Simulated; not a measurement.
# Tl3Y3Mg3, a composed functional: a self-consistent calculation at fixed positions

Program: an electronic-structure code (development build), plane waves with its own PAW datasets. The cell is strained, with displaced atoms. It was generated, and needn't be a real material.

## Input

Lengths are in Å, energies in eV and positions fractional. Keys for the starting density, mixing and convergence are left out.

```yaml
crystal:
  lattice:
    - [3.879365, 6.312902, -0.017152]
    - [-4.119846, 6.451743, -0.029413]
    - [0.007513, -0.016473, 4.54865]
  atoms:
    - { symbol: Tl, position: [0.272357, 0.400854, 0.583927] }
    - { symbol: Tl, position: [0.64248, 0.673778, 0.582058] }
    - { symbol: "Y", position: [0.551443, 0.437438, 0.027022] }
    - { symbol: "Y", position: [0.429875, 0.952813, 0.039084] }
    - { symbol: "Y", position: [0.979317, 0.585134, 0.994942] }
    - { symbol: Tl, position: [0.00131, 0.95206, 0.953089] }
    - { symbol: Mg, position: [0.217956, 0.747586, 0.487978] }
    - { symbol: Mg, position: [0.736945, 0.004019, 0.472654] }
    - { symbol: Mg, position: [0.990541, 0.253005, 0.44001] }
kpoints:
  mp_grid: { grid: [3, 3, 4], shift: [0.5, 0.0, 0.5] }
magnetization:
  spin_polarized: false
scf:
  occupations: { method: fermi_dirac }
  lower_state_search: "off"
hamiltonian:
  pseudopotentials: { kind: paw }
  xc: { exchange: r2scan, correlation: pbe }
basis:
  ecutwfc: 500
```

## Result

- Free energy: -51728.7473 eV per cell, -5747.6386 eV per atom (its zero depends on the PAW datasets)
- Energy extrapolated to zero smearing: -51728.7087 eV per cell
- Valence electrons: 102
- k-points at the start of the run: 18
- Spin: not polarised

Electrons near each atom are the smooth valence density's integral over a sphere (radii in Å: Tl 1.40, Y 1.40, Mg 1.40). The spheres may overlap, only waves up to 11 Å⁻¹ are summed, and the values aren't ionic charges.

| Atom | Electrons |
|---|---|
| Tl 1 | 11.60 |
| Tl 2 | 11.59 |
| Y 3 | 8.76 |
| Y 4 | 8.76 |
| Y 5 | 8.90 |
| Tl 6 | 11.52 |
| Mg 7 | 9.11 |
| Mg 8 | 8.89 |
| Mg 9 | 8.84 |

Long-wave Fourier components of the smooth valence density, as the integral over the cell of the density times exp(-iG·r), in electrons:

| h k l | d, Å | Re | Im |
|---|---|---|---|
| 0 1 0 | 6.888 | -2.53 | 10.5 |
| 1 0 0 | 6.667 | 4.94 | -1.60 |
| 1 1 0 | 6.379 | 3.66 | 2.99 |
| 0 0 1 | 4.548 | -9.52 | 4.56 |
| 1 -1 0 | 3.998 | 7.43 | 10.3 |
| 1 2 0 | 3.812 | 8.50 | 2.85 |
| 0 1 -1 | 3.807 | 8.83 | 7.65 |
| 0 1 1 | 3.784 | 0.07 | -2.49 |
| 1 0 -1 | 3.760 | -1.04 | 2.10 |
| 1 0 1 | 3.755 | 2.13 | 0.23 |
| 1 1 -1 | 3.716 | 5.68 | 1.35 |
| 2 1 0 | 3.700 | 10.7 | 0.84 |
| 1 1 1 | 3.691 | -0.59 | -2.75 |
| 0 2 0 | 3.444 | 9.01 | 7.59 |

This state isn't known to be the ground state.
